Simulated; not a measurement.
# BaTiO3, PBEsol: a self-consistent calculation at fixed positions

Program: an electronic-structure code (development build), plane waves with its own PAW datasets. The cell matches entry 1559964 of the Crystallography Open Database, at 0.984 times its volume per atom.

## Input

Lengths are in Å, energies in eV and positions fractional. Keys for the starting density, mixing and convergence are left out.

```yaml
crystal:
  lattice:
    - [3.96848667, 0.0, 0.0]
    - [0.0, 3.96848667, 0.0]
    - [0.0, 0.0, 4.00085727]
  atoms:
    - { symbol: Ba, position: [0.0, 0.0, 0.0] }
    - { symbol: Ti, position: [0.5, 0.5, 0.522] }
    - { symbol: O, position: [0.5, 0.5, 0.979] }
    - { symbol: O, position: [0.5, 0.0, 0.488] }
    - { symbol: O, position: [0.0, 0.5, 0.488] }
kpoints:
  mp_grid: { grid: [5, 5, 5], shift: [0.5, 0.5, 0.5] }
magnetization:
  spin_polarized: false
scf:
  occupations: { method: cold, width: 0.0171 }
  lower_state_search: "off"
hamiltonian:
  pseudopotentials: { kind: paw }
  xc: pbesol
basis:
  ecutwfc: 420
```

## Result

- Free energy: -10027.4729 eV per cell, -2005.4946 eV per atom (its zero depends on the PAW datasets)
- Energy extrapolated to zero smearing: -10027.4729 eV per cell
- Valence electrons: 40
- k-points at the start of the run: 18
- Spin: not polarised

Electrons near each atom are the smooth valence density's integral over a sphere (radii in Å: Ba 1.40, Ti 1.40, O 0.95). The spheres may overlap, only waves up to 11 Å⁻¹ are summed, and the values aren't ionic charges.

| Atom | Electrons |
|---|---|
| Ba 1 | 7.45 |
| Ti 2 | 11.95 |
| O 3 | 5.71 |
| O 4 | 5.69 |
| O 5 | 5.69 |

Long-wave Fourier components of the smooth valence density, as its integral over the cell times exp(-iG·r), in electrons:

| h k l | d, Å | Re | Im |
|---|---|---|---|
| 0 0 1 | 4.001 | -8.47 | 1.12 |
| 0 1 0 | 3.969 | -8.50 | 0.00 |
| 1 0 0 | 3.969 | -8.50 | 0.00 |
| 0 1 1 | 2.817 | 5.50 | -1.54 |
| 0 1 -1 | 2.817 | 5.50 | 1.54 |
| 1 0 1 | 2.817 | 5.50 | -1.54 |
| 1 0 -1 | 2.817 | 5.50 | 1.54 |
| 1 1 0 | 2.806 | 5.48 | 0.00 |
| 1 -1 0 | 2.806 | 5.48 | 0.00 |
| 1 1 1 | 2.297 | 6.91 | 1.82 |
| 1 1 -1 | 2.297 | 6.91 | -1.82 |
| 1 -1 1 | 2.297 | 6.91 | 1.82 |
| 1 -1 -1 | 2.297 | 6.91 | -1.82 |
| 0 0 2 | 2.000 | 14.4 | 0.43 |

This state isn't known to be the ground state.
